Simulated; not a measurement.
# CsTeAg5S2, a composed functional: a self-consistent calculation at fixed positions

Program: an electronic-structure code (development build), plane waves with its own PAW datasets. The cell is a slab in vacuum. It was generated, and needn't be a real material.

## Input

Lengths are in Å, energies in eV and positions fractional. Keys for the starting density, mixing and convergence are left out.

```yaml
crystal:
  lattice:
    - [4.250608, 0.0, 0.0]
    - [0.005036, 4.22968, 0.0]
    - [0.0, 0.0, 26.21919149]
  atoms:
    - { symbol: Cs, position: [0.465572, 0.424801, 0.54351616] }
    - { symbol: Te, position: [0.504834, 0.521728, 0.32419001] }
    - { symbol: Ag, position: [0.997457, 0.967233, 0.3250178] }
    - { symbol: Ag, position: [0.969344, 0.443171, 0.40621451] }
    - { symbol: Ag, position: [0.481499, 0.92804, 0.41599293] }
    - { symbol: Ag, position: [0.956493, 0.342022, 0.67272814] }
    - { symbol: Ag, position: [0.42691, 0.855442, 0.67580999] }
    - { symbol: S, position: [0.981752, 0.925766, 0.46159983] }
    - { symbol: S, position: [0.96184, 0.833372, 0.6187316] }
kpoints:
  mp_grid: { grid: [4, 4, 1], shift: [0.0, 0.5, 0.0] }
magnetization:
  spin_polarized: false
scf:
  occupations: { method: fermi_dirac, width: 0.0823 }
  lower_state_search: "off"
hamiltonian:
  pseudopotentials: { kind: paw }
  xc: { exchange: rpw86, correlation: lda }
efield:
  axis: 3
  dipole_correction: true
  amplitude: -0.228
basis:
  ecutwfc: 420
```

## Result

- Free energy: -53197.2392 eV per cell, -5910.8044 eV per atom (its zero depends on the PAW datasets)
- Energy extrapolated to zero smearing: -53197.1996 eV per cell
- Valence electrons: 132
- k-points at the start of the run: 8
- Spin: not polarised

Electrons near each atom are the smooth valence density's integral over a sphere (radii in Å: Cs 1.40, Te 1.40, Ag 1.40, S 1.32). The spheres may overlap, only waves up to 11 Å⁻¹ are summed, and the values aren't ionic charges.

| Atom | Electrons |
|---|---|
| Cs 1 | 6.70 |
| Te 2 | 14.11 |
| Ag 3 | 17.98 |
| Ag 4 | 18.11 |
| Ag 5 | 18.17 |
| Ag 6 | 18.00 |
| Ag 7 | 17.98 |
| S 8 | 5.46 |
| S 9 | 5.36 |

Long-wave Fourier components of the smooth valence density, as the integral over the cell of the density times exp(-iG·r), in electrons:

| h k l | d, Å | Re | Im |
|---|---|---|---|
| 0 0 1 | 26.219 | -83.7 | -12.4 |
| 0 0 2 | 13.110 | -12.7 | 23.1 |
| 0 0 3 | 8.740 | 65.7 | -29.1 |
| 0 0 4 | 6.555 | -40.7 | 27.1 |
| 0 0 5 | 5.244 | -12.2 | -15.2 |
| 0 0 6 | 4.370 | 25.1 | -3.13 |
| 1 0 0 | 4.251 | 7.32 | -0.52 |
| 0 1 0 | 4.230 | 4.84 | 8.44 |
| 1 0 1 | 4.196 | -0.41 | -2.57 |
| 1 0 -1 | 4.196 | -7.24 | 2.18 |
| 0 1 1 | 4.176 | 1.24 | -6.44 |
| 0 1 -1 | 4.176 | -6.37 | -3.74 |
| 1 0 2 | 4.043 | -7.24 | 3.83 |
| 1 0 -2 | 4.043 | -0.39 | -1.48 |

This state isn't known to be the ground state.
